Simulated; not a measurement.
# I2Cd2O8H2F, r2SCAN: a self-consistent calculation at fixed positions

Program: an electronic-structure code (development build), plane waves with its own PAW datasets. The cell is a crystal's, with a point defect. It was generated, and needn't be a real material.

## Input

Lengths are in Å, energies in eV and positions fractional. Keys for the starting density, mixing and convergence are left out.

```yaml
crystal:
  lattice:
    - [4.920717, -0.133448, -0.046163]
    - [2.620711, -6.142613, -0.115709]
    - [0.0647, -0.104411, -6.700063]
  atoms:
    - { symbol: I, position: [0.770051, 0.393615, 0.640032] }
    - { symbol: I, position: [0.158751, 0.611181, 0.146142] }
    - { symbol: Cd, position: [0.45728, 8.0e-05, 0.894035] }
    - { symbol: Cd, position: [0.467278, 0.998986, 0.398483] }
    - { symbol: O, position: [0.702461, 0.112554, 0.645157] }
    - { symbol: O, position: [0.818056, 0.88475, 0.14608] }
    - { symbol: O, position: [0.040671, 0.315778, 0.432639] }
    - { symbol: O, position: [0.356056, 0.692922, 0.932096] }
    - { symbol: O, position: [0.570532, 0.315948, 0.428078] }
    - { symbol: O, position: [0.89004, 0.681111, 0.930447] }
    - { symbol: O, position: [0.206491, 0.172024, 0.147981] }
    - { symbol: O, position: [0.382195, 0.827924, 0.644519] }
    - { symbol: H, position: [0.042678, 0.331149, 0.137837] }
    - { symbol: H, position: [0.364747, 0.672704, 0.641923] }
    - { symbol: F, position: [0.005129, 0.761706, 0.537218] }
kpoints:
  mp_grid: { grid: [4, 3, 3], shift: [0.0, 0.0, 0.5] }
magnetization:
  spin_polarized: true
scf:
  occupations: { method: fermi_dirac }
hamiltonian:
  pseudopotentials: { kind: paw }
  xc: r2scan
total_charge: -1
basis:
  ecutwfc: 500
```

## Result

- Free energy: -36951.6619 eV per cell, -2463.4441 eV per atom (its zero depends on the PAW datasets)
- Energy extrapolated to zero smearing: -36951.6193 eV per cell
- Valence electrons: 132
- k-points at the start of the run: 19
- Spin: collinear
- Total spin moment of the cell: about 1.9 μB

Electrons near each atom are the smooth valence density's integral over a sphere (radii in Å: I 1.40, Cd 1.40, O 0.95, H 0.66, F 0.96). The spheres may overlap, only waves up to 11 Å⁻¹ are summed, and the values aren't ionic charges. The spin moments are the program's own, from other spheres that don't overlap.

| Atom | Electrons | Spin moment, μB |
|---|---|---|
| I 1 | 15.57 | 0.06 |
| I 2 | 15.65 | -0.04 |
| Cd 3 | 18.77 | 0.01 |
| Cd 4 | 18.81 | 0.01 |
| O 5 | 5.58 | 0.52 |
| O 6 | 5.71 | 0.24 |
| O 7 | 5.75 | 0.07 |
| O 8 | 5.68 | -0.09 |
| O 9 | 5.63 | 0.59 |
| O 10 | 5.68 | 0.24 |
| O 11 | 5.82 | -0.01 |
| O 12 | 5.78 | 0.06 |
| H 13 | 0.92 | 0.00 |
| H 14 | 0.84 | 0.00 |
| F 15 | 6.67 | 0.01 |

Long-wave Fourier components of the smooth valence density, as its integral over the cell times exp(-iG·r), in electrons:

| h k l | d, Å | Re | Im |
|---|---|---|---|
| 0 0 1 | 6.697 | -7.52 | 1.54 |
| 0 1 0 | 6.067 | 18.0 | 7.36 |
| 1 1 0 | 4.642 | -23.9 | 0.67 |
| 0 1 1 | 4.565 | -0.27 | 19.8 |
| 1 0 0 | 4.474 | -17.1 | -5.40 |
| 0 1 -1 | 4.431 | -0.09 | 18.5 |
| 1 1 1 | 3.867 | 7.61 | 19.6 |
| 1 1 -1 | 3.765 | -25.8 | -1.77 |
| 1 0 1 | 3.729 | -12.8 | -25.7 |
| 1 0 -1 | 3.711 | 19.8 | -5.93 |
| 0 0 2 | 3.348 | 15.1 | -0.84 |
| 1 2 0 | 3.208 | -51.3 | -3.55 |
| 1 -1 0 | 3.045 | -44.5 | -10.6 |
| 0 2 0 | 3.034 | 8.95 | 1.07 |

This state isn't known to be the ground state.
